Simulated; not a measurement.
# PdNiO4, r2SCAN +U: a self-consistent calculation at fixed positions

Program: an electronic-structure code (development build), plane waves with its own PAW datasets. The cell is a crystal's, with a point defect. It was generated, and needn't be a real material.

## Input

Lengths are in Å, energies in eV and positions fractional. Keys for the starting density, mixing and convergence are left out.

```yaml
crystal:
  lattice:
    - [-2.60636, 0.005286, 2.624936]
    - [2.588052, 0.005557, 2.606627]
    - [0.000271, 5.220952, 0.010844]
  atoms:
    - { symbol: Pd, position: [0.00454, 0.978592, 0.003813], spin: 1.0 }
    - { symbol: Ni, position: [0.508341, 0.500371, 0.501206], spin: -2.0 }
    - { symbol: O, position: [0.990069, 0.482158, 0.247741] }
    - { symbol: O, position: [0.488727, 0.976807, 0.742205] }
    - { symbol: O, position: [0.006421, 0.504875, 0.740114] }
    - { symbol: O, position: [0.517312, 0.001226, 0.267606] }
kpoints:
  mp_grid: { grid: [5, 5, 4], shift: [0.0, 0.5, 0.0] }
magnetization:
  spin_polarized: true
scf:
  occupations: { method: gaussian, width: 0.0328 }
hamiltonian:
  pseudopotentials: { kind: paw }
  xc: r2scan
  hubbard:
    projectors: all-electron-ortho-atomic
    sites: [{ species: Ni, l: d, u_eff: 6.13 }]
basis:
  ecutwfc: 500
```

## Result

- Free energy: -15093.0623 eV per cell, -2515.5104 eV per atom (its zero depends on the PAW datasets)
- Energy extrapolated to zero smearing: -15093.0617 eV per cell
- Valence electrons: 60
- k-points at the start of the run: 51
- Spin: collinear
- Total spin moment of the cell: about -1.7 μB

Electrons near each atom are the smooth valence density's integral over a sphere (radii in Å: Pd 1.40, Ni 1.38, O 0.95). The spheres may overlap, only waves up to 11 Å⁻¹ are summed, and the values aren't ionic charges. The spin moments are the program's own, from other spheres that don't overlap.

| Atom | Electrons | Spin moment, μB |
|---|---|---|
| Pd 1 | 16.88 | 0.10 |
| Ni 2 | 16.99 | -1.82 |
| O 3 | 5.43 | -0.54 |
| O 4 | 5.41 | 0.61 |
| O 5 | 5.43 | 0.55 |
| O 6 | 5.44 | -0.53 |

Eigenvalues of the Hubbard occupation matrices (spin up; spin down):

- Ni 2 3d: 0.07 0.08 0.96 1.00 1.00; 0.98 0.99 0.99 1.00 1.00

Long-wave Fourier components of the smooth valence density, as its integral over the cell times exp(-iG·r), in electrons:

| h k l | d, Å | Re | Im |
|---|---|---|---|
| 0 0 1 | 5.221 | -1.91 | -0.24 |
| 1 0 0 | 3.699 | -1.44 | 0.69 |
| 0 1 0 | 3.673 | -1.64 | 2.05 |
| 1 0 1 | 3.022 | 26.6 | -1.43 |
| 1 0 -1 | 3.014 | 24.1 | -0.65 |
| 0 1 1 | 3.008 | 23.0 | 1.03 |
| 0 1 -1 | 3.000 | 25.4 | 1.87 |
| 1 1 0 | 2.616 | 6.99 | -0.41 |
| 0 0 2 | 2.611 | 6.94 | -0.80 |
| 1 -1 0 | 2.597 | 6.74 | -1.35 |
| 1 1 1 | 2.342 | -1.59 | 1.45 |
| 1 1 -1 | 2.335 | -2.23 | 1.67 |
| 1 -1 -1 | 2.325 | -2.17 | -0.81 |
| 1 -1 1 | 2.325 | -1.84 | -1.08 |

This state isn't known to be the ground state.
